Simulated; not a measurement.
# P2Sr2Sb2, r2SCAN: a self-consistent calculation at fixed positions

Program: an electronic-structure code (development build), plane waves with its own PAW datasets. The cell is a known structure type with other elements put in, then strained and with its atoms displaced. It was generated, and needn't be a real material.

## Input

Lengths are in Å, energies in eV and positions fractional. Keys for the starting density, mixing and convergence are left out.

```yaml
crystal:
  lattice:
    - [4.587537, 0.015873, -0.024816]
    - [-2.280022, 3.947222, 0.015452]
    - [-0.046322, 0.006561, 8.558319]
  atoms:
    - { symbol: P, position: [0.332273, 0.689124, 0.259353] }
    - { symbol: P, position: [0.677326, 0.340817, 0.771557] }
    - { symbol: Sr, position: [0.012748, 0.013018, 0.004257] }
    - { symbol: Sr, position: [0.998678, 0.990816, 0.504602] }
    - { symbol: Sb, position: [0.318669, 0.654486, 0.735279] }
    - { symbol: Sb, position: [0.674511, 0.316908, 0.257087] }
kpoints:
  mp_grid: { grid: [5, 5, 2], shift: [0.0, 0.5, 0.0] }
magnetization:
  spin_polarized: false
scf:
  occupations: { method: fermi_dirac }
  lower_state_search: "off"
hamiltonian:
  pseudopotentials: { kind: paw }
  xc: r2scan
total_charge: -2
basis:
  ecutwfc: 500
```

## Result

- Free energy: -21609.6688 eV per cell, -3601.6115 eV per atom (its zero depends on the PAW datasets)
- Energy extrapolated to zero smearing: -21609.6216 eV per cell
- Valence electrons: 62
- k-points at the start of the run: 26
- Spin: not polarised

Electrons near each atom are the smooth valence density's integral over a sphere (radii in Å: P 1.39, Sr 1.40, Sb 1.40). The spheres may overlap, only waves up to 11 Å⁻¹ are summed, and the values aren't ionic charges.

| Atom | Electrons |
|---|---|
| P 1 | 4.69 |
| P 2 | 4.64 |
| Sr 3 | 8.15 |
| Sr 4 | 8.18 |
| Sb 5 | 13.41 |
| Sb 6 | 13.44 |

Long-wave Fourier components of the smooth valence density, as its integral over the cell times exp(-iG·r), in electrons:

| h k l | d, Å | Re | Im |
|---|---|---|---|
| 0 0 1 | 8.558 | -1.57 | -0.07 |
| 0 0 2 | 4.279 | -15.6 | -0.58 |
| 1 0 0 | 3.980 | -0.07 | -0.56 |
| 1 -1 0 | 3.956 | -3.55 | 0.34 |
| 0 1 0 | 3.955 | -1.14 | -0.85 |
| 1 0 -1 | 3.621 | -13.4 | -0.17 |
| 1 -1 -1 | 3.605 | 13.3 | -2.07 |
| 1 0 1 | 3.597 | 14.4 | 0.97 |
| 0 1 1 | 3.592 | -12.7 | -3.56 |
| 0 1 -1 | 3.588 | 13.8 | 0.40 |
| 1 -1 1 | 3.577 | -11.8 | 0.89 |
| 1 0 -2 | 2.927 | 20.3 | 0.21 |
| 1 -1 -2 | 2.920 | 18.3 | -0.21 |
| 0 1 2 | 2.907 | 20.7 | 0.34 |

This state isn't known to be the ground state.
